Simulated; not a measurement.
# P2S4, a composed functional: a self-consistent calculation at fixed positions

Program: an electronic-structure code (development build), plane waves with its own PAW datasets. The cell is a known structure type with other elements put in, at an estimated volume. It was generated, and needn't be a real material.

## Input

Lengths are in Å, energies in eV and positions fractional. Keys for the starting density, mixing and convergence are left out.

```yaml
crystal:
  lattice:
    - [0.0, 4.91117, 0.0]
    - [4.91117, 0.0, 0.0]
    - [2.455585, 2.455585, -4.091766]
  atoms:
    - { symbol: P, position: [0.0, 0.0, 0.0] }
    - { symbol: P, position: [0.75, 0.25, 0.5] }
    - { symbol: S, position: [0.375, 0.339, 0.75] }
    - { symbol: S, position: [0.661, 0.125, 0.25] }
    - { symbol: S, position: [0.875, 0.911, 0.75] }
    - { symbol: S, position: [0.089, 0.625, 0.25] }
kpoints:
  mp_grid: { grid: [4, 4, 5], shift: [0.0, 0.0, 0.5] }
magnetization:
  spin_polarized: false
scf:
  occupations: { method: cold, width: 0.0774 }
  lower_state_search: "off"
hamiltonian:
  pseudopotentials: { kind: paw }
  xc: { exchange: r2scan, correlation: pbesol }
basis:
  ecutwfc: 500
```

## Result

- Free energy: -5152.1954 eV per cell, -858.6992 eV per atom (its zero depends on the PAW datasets)
- Energy extrapolated to zero smearing: -5152.1960 eV per cell
- Valence electrons: 34
- k-points at the start of the run: 27
- Spin: not polarised

Electrons near each atom are the smooth valence density's integral over a sphere (radii in Å: P 1.39, S 1.32). The spheres may overlap, only waves up to 11 Å⁻¹ are summed, and the values aren't ionic charges.

| Atom | Electrons |
|---|---|
| P 1 | 6.63 |
| P 2 | 6.63 |
| S 3 | 6.04 |
| S 4 | 6.04 |
| S 5 | 6.04 |
| S 6 | 6.04 |

Long-wave Fourier components of the smooth valence density, as its integral over the cell times exp(-iG·r), in electrons:

| h k l | d, Å | Re | Im |
|---|---|---|---|
| 0 1 0 | 4.211 | 4.06 | -4.06 |
| 0 1 1 | 4.211 | 4.06 | 4.06 |
| 1 0 0 | 4.211 | 4.06 | 4.06 |
| 1 0 1 | 4.211 | 4.06 | -4.06 |
| 1 1 0 | 2.648 | 2.58 | 8.05 |
| 1 1 2 | 2.648 | 2.58 | -8.04 |
| 1 -1 1 | 2.648 | 2.58 | 8.04 |
| 1 -1 -1 | 2.648 | 2.58 | -8.04 |
| 0 2 1 | 2.456 | -4.52 | 0.01 |
| 2 0 1 | 2.456 | -4.52 | 0.01 |
| 0 1 2 | 2.385 | 0.30 | -0.30 |
| 0 1 -1 | 2.385 | 0.30 | 0.29 |
| 1 0 2 | 2.385 | 0.30 | 0.30 |
| 1 0 -1 | 2.385 | 0.29 | -0.30 |

This state isn't known to be the ground state.
